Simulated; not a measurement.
# S4Ce4F4, r2SCAN: a self-consistent calculation at fixed positions

Program: an electronic-structure code (development build), plane waves with its own PAW datasets. The cell is a slab in vacuum. It was generated, and needn't be a real material.

## Input

Lengths are in Å, energies in eV and positions fractional. Keys for the starting density, mixing and convergence are left out.

```yaml
crystal:
  lattice:
    - [7.063973, 0.0, 0.0]
    - [0.239044, 4.022162, 0.0]
    - [0.0, 0.0, 19.856735]
  atoms:
    - { symbol: S, position: [0.653093, 0.273228, 0.043421] }
    - { symbol: S, position: [0.640022, 0.291471, 0.246976] }
    - { symbol: S, position: [0.364453, 0.770236, 0.157375] }
    - { symbol: S, position: [0.311749, 0.785237, 0.362637] }
    - { symbol: Ce, position: [0.242161, 0.231103, 0.057808] }
    - { symbol: Ce, position: [0.251603, 0.277989, 0.244471] }
    - { symbol: Ce, position: [0.791783, 0.833725, 0.150507] }
    - { symbol: Ce, position: [0.800088, 0.736452, 0.353273] }
    - { symbol: F, position: [0.018176, 0.693005, 0.05066] }
    - { symbol: F, position: [0.006724, 0.798182, 0.256194] }
    - { symbol: F, position: [0.011519, 0.298843, 0.153581] }
    - { symbol: F, position: [0.041519, 0.303449, 0.351673] }
kpoints:
  mp_grid: { grid: [3, 5, 1], shift: [0.5, 0.0, 0.0] }
magnetization:
  spin_polarized: false
scf:
  occupations: { method: fermi_dirac }
  lower_state_search: standard
hamiltonian:
  pseudopotentials: { kind: paw }
  xc: r2scan
basis:
  ecutwfc: 500
```

## Result

- Free energy: -33240.8549 eV per cell, -2770.0712 eV per atom (its zero depends on the PAW datasets)
- Energy extrapolated to zero smearing: -33240.3539 eV per cell
- Valence electrons: 100
- k-points at the start of the run: 8
- Spin: not polarised

Electrons near each atom are the smooth valence density's integral over a sphere (radii in Å: S 1.32, Ce 1.40, F 0.96). The spheres may overlap, only waves up to 11 Å⁻¹ are summed, and the values aren't ionic charges.

| Atom | Electrons |
|---|---|
| S 1 | 5.23 |
| S 2 | 5.40 |
| S 3 | 5.47 |
| S 4 | 5.14 |
| Ce 5 | 9.23 |
| Ce 6 | 9.21 |
| Ce 7 | 9.16 |
| Ce 8 | 9.16 |
| F 9 | 6.72 |
| F 10 | 6.74 |
| F 11 | 6.76 |
| F 12 | 6.70 |

Long-wave Fourier components of the smooth valence density, as the integral over the cell of the density times exp(-iG·r), in electrons:

| h k l | d, Å | Re | Im |
|---|---|---|---|
| 0 0 1 | 19.857 | 22.5 | -72.0 |
| 0 0 2 | 9.928 | -18.7 | -13.9 |
| 1 0 0 | 7.051 | 20.3 | -4.63 |
| 1 0 1 | 6.645 | -0.01 | -18.5 |
| 1 0 -1 | 6.645 | 5.16 | 11.9 |
| 0 0 3 | 6.619 | 10.4 | -10.3 |
| 1 0 2 | 5.749 | -6.42 | -1.03 |
| 1 0 -2 | 5.749 | -2.16 | 0.13 |
| 0 0 4 | 4.964 | -7.32 | -14.9 |
| 1 0 3 | 4.826 | 5.30 | -6.09 |
| 1 0 -3 | 4.826 | 3.56 | 1.67 |
| 1 0 4 | 4.059 | -9.07 | -12.7 |
| 1 0 -4 | 4.059 | -1.37 | -0.56 |
| 0 1 0 | 4.022 | -2.04 | -0.81 |

This state isn't known to be the ground state. Spin polarisation was switched off, and a magnetic state may lie much lower.
